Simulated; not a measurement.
# Ag2YIn, r2SCAN: a self-consistent calculation at fixed positions

Program: an electronic-structure code (development build), plane waves with its own PAW datasets. The cell is strained, with displaced atoms. It was generated, and needn't be a real material.

## Input

Lengths are in Å, energies in eV and positions fractional. Keys for the starting density, mixing and convergence are left out.

```yaml
crystal:
  lattice:
    - [0.105689, 3.458919, 3.470483]
    - [3.592766, 0.074781, 3.501391]
    - [3.59956, 3.496621, 0.067987]
  atoms:
    - { symbol: Ag, position: [0.288427, 0.219809, 0.300621] }
    - { symbol: Ag, position: [0.705726, 0.749951, 0.766703] }
    - { symbol: "Y", position: [0.474778, 0.456662, 0.587786] }
    - { symbol: In, position: [0.991754, 0.035161, 0.050271] }
kpoints:
  mp_grid: { grid: [5, 5, 5], shift: [0.0, 0.5, 0.0] }
magnetization:
  spin_polarized: false
scf:
  occupations: { method: fermi_dirac }
  lower_state_search: "off"
hamiltonian:
  pseudopotentials: { kind: paw }
  xc: r2scan
basis:
  ecutwfc: 500
```

## Result

- Free energy: -24680.7441 eV per cell, -6170.1860 eV per atom (its zero depends on the PAW datasets)
- Energy extrapolated to zero smearing: -24680.7236 eV per cell
- Valence electrons: 62
- k-points at the start of the run: 63
- Spin: not polarised

Electrons near each atom are the smooth valence density's integral over a sphere (radii in Å: Ag 1.40, Y 1.40, In 1.40). The spheres may overlap, only waves up to 11 Å⁻¹ are summed, and the values aren't ionic charges.

| Atom | Electrons |
|---|---|
| Ag 1 | 18.18 |
| Ag 2 | 18.20 |
| Y 3 | 8.88 |
| In 4 | 11.54 |

Long-wave Fourier components of the smooth valence density, as the integral over the cell of the density times exp(-iG·r), in electrons:

| h k l | d, Å | Re | Im |
|---|---|---|---|
| 1 1 1 | 4.110 | 9.51 | -4.39 |
| 0 0 1 | 4.005 | -0.05 | 1.38 |
| 0 1 0 | 3.995 | 5.34 | -3.65 |
| 1 0 0 | 3.950 | -5.07 | -0.75 |
| 0 1 1 | 3.541 | -14.6 | -2.87 |
| 1 1 0 | 3.451 | -13.4 | -1.97 |
| 1 0 1 | 3.439 | -11.6 | 0.43 |
| 1 1 2 | 2.507 | 26.8 | -13.2 |
| 1 2 1 | 2.507 | 30.2 | -3.54 |
| 2 1 1 | 2.448 | 27.7 | -3.87 |
| 1 0 -1 | 2.437 | 29.0 | 9.50 |
| 1 -1 0 | 2.428 | 29.4 | -0.33 |
| 0 1 -1 | 2.424 | 28.3 | 9.62 |
| 1 2 2 | 2.163 | -5.32 | -2.12 |

This state isn't known to be the ground state.
